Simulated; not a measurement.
# Pb6Ho, PBE: a self-consistent calculation at fixed positions

Program: an electronic-structure code (development build), plane waves with its own PAW datasets. The cell is a crystal's, with a point defect. It was generated, and needn't be a real material.

## Input

Lengths are in Å, energies in eV and positions fractional. Keys for the starting density, mixing and convergence are left out.

```yaml
crystal:
  lattice:
    - [8.920518, -0.191214, -0.01135]
    - [-0.095607, 4.723166, -0.050247]
    - [-0.005675, -0.050247, 4.69988]
  atoms:
    - { symbol: Pb, position: [0.984758, 0.467432, 0.511848], spin: 0.0 }
    - { symbol: Pb, position: [0.500045, 0.498162, 0.463661], spin: 0.0 }
    - { symbol: Pb, position: [0.235446, 0.994212, 0.50984], spin: 0.0 }
    - { symbol: Pb, position: [0.756186, 0.017791, 0.484775], spin: 0.0 }
    - { symbol: Pb, position: [0.275121, 0.496776, 0.970286], spin: 0.0 }
    - { symbol: Pb, position: [0.769756, 0.470393, 0.016832], spin: 0.0 }
    - { symbol: Ho, position: [0.005241, 0.012007, 0.013692], spin: 4.0 }
kpoints:
  mp_grid: { grid: [2, 4, 4], shift: [0.5, 0.0, 0.0] }
magnetization:
  spin_polarized: true
scf:
  occupations: { method: fermi_dirac, width: 0.0128 }
hamiltonian:
  pseudopotentials: { kind: paw }
  xc: pbe
basis:
  ecutwfc: 420
```

## Result

- Free energy: -82756.9400 eV per cell, -11822.4200 eV per atom (its zero depends on the PAW datasets)
- Energy extrapolated to zero smearing: -82756.9383 eV per cell
- Valence electrons: 105
- k-points at the start of the run: 16
- Spin: collinear
- Total spin moment of the cell: about 3.5 μB

Electrons near each atom are the smooth valence density's integral over a sphere (radii in Å: Pb 1.40, Ho 1.40). The spheres may overlap, only waves up to 11 Å⁻¹ are summed, and the values aren't ionic charges. The spin moments are the program's own, from other spheres that don't overlap.

| Atom | Electrons | Spin moment, μB |
|---|---|---|
| Pb 1 | 12.21 | -0.01 |
| Pb 2 | 12.03 | 0.01 |
| Pb 3 | 12.11 | 0.01 |
| Pb 4 | 12.14 | 0.00 |
| Pb 5 | 12.08 | 0.00 |
| Pb 6 | 12.16 | 0.00 |
| Ho 7 | 19.02 | 3.43 |

Long-wave Fourier components of the smooth valence density, as its integral over the cell times exp(-iG·r), in electrons:

| h k l | d, Å | Re | Im |
|---|---|---|---|
| 1 0 0 | 8.915 | 20.9 | 0.68 |
| 0 1 0 | 4.719 | -3.69 | -6.52 |
| 0 0 1 | 4.699 | -3.89 | -2.57 |
| 2 0 0 | 4.457 | -2.96 | 5.44 |
| 1 -1 0 | 4.245 | 14.9 | 1.99 |
| 1 0 -1 | 4.162 | 10.1 | -2.43 |
| 1 0 1 | 4.152 | 18.6 | -0.16 |
| 1 1 0 | 4.101 | 21.0 | -4.65 |
| 0 1 -1 | 3.366 | -2.01 | 0.53 |
| 2 -1 0 | 3.310 | -3.21 | -7.27 |
| 0 1 1 | 3.295 | -2.34 | -1.32 |
| 2 0 -1 | 3.239 | -0.76 | 5.58 |
| 2 0 1 | 3.229 | -1.31 | 0.06 |
| 1 -1 1 | 3.178 | 12.2 | -2.96 |

This state isn't known to be the ground state. An open f shell has many self-consistent states, and a run often ends in a higher one.
